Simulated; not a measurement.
# GaRh, PBE: a self-consistent calculation at fixed positions

Program: an electronic-structure code (development build), plane waves with its own PAW datasets. The cell is strained, with displaced atoms. It was generated, and needn't be a real material.

## Input

Lengths are in Å, energies in eV and positions fractional. Keys for the starting density, mixing and convergence are left out.

```yaml
crystal:
  lattice:
    - [3.065653, 0.009062, -0.015034]
    - [0.009062, 3.047519, -0.007199]
    - [-0.015034, -0.007199, 3.089734]
  atoms:
    - { symbol: Ga, position: [0.930364, 0.98054, 0.009672] }
    - { symbol: Rh, position: [0.500051, 0.450462, 0.415431] }
kpoints:
  mp_grid: { grid: [6, 6, 6], shift: [0.5, 0.5, 0.5] }
magnetization:
  spin_polarized: false
scf:
  occupations: { method: fermi_dirac }
  lower_state_search: "off"
hamiltonian:
  pseudopotentials: { kind: paw }
  xc: pbe
basis:
  ecutwfc: 420
```

## Result

- Free energy: -10186.8828 eV per cell, -5093.4414 eV per atom (its zero depends on the PAW datasets)
- Energy extrapolated to zero smearing: -10186.8690 eV per cell
- Valence electrons: 30
- k-points at the start of the run: 108
- Spin: not polarised

Electrons near each atom are the smooth valence density's integral over a sphere (radii in Å: Ga 1.40, Rh 1.40). The spheres may overlap, only waves up to 11 Å⁻¹ are summed, and the values aren't ionic charges.

| Atom | Electrons |
|---|---|
| Ga 1 | 12.39 |
| Rh 2 | 16.46 |

Long-wave Fourier components of the smooth valence density, as the integral over the cell of the density times exp(-iG·r), in electrons:

| h k l | d, Å | Re | Im |
|---|---|---|---|
| 0 0 1 | 3.090 | -0.27 | -6.19 |
| 1 0 0 | 3.066 | -2.63 | 3.94 |
| 0 1 0 | 3.047 | -1.28 | -2.24 |
| 1 0 -1 | 2.187 | 13.0 | -0.31 |
| 0 1 -1 | 2.175 | 14.6 | -0.30 |
| 1 1 0 | 2.168 | 13.4 | 6.19 |
| 1 0 1 | 2.166 | 13.3 | 6.49 |
| 0 1 1 | 2.165 | 12.3 | 6.02 |
| 1 -1 0 | 2.155 | 14.0 | -0.01 |
| 1 1 -1 | 1.783 | -0.23 | 4.88 |
| 1 -1 -1 | 1.770 | 2.22 | 6.36 |
| 1 1 1 | 1.766 | 1.90 | -1.04 |
| 1 -1 1 | 1.764 | 0.79 | 0.40 |
| 0 0 2 | 1.545 | 7.46 | 2.85 |

This state isn't known to be the ground state.
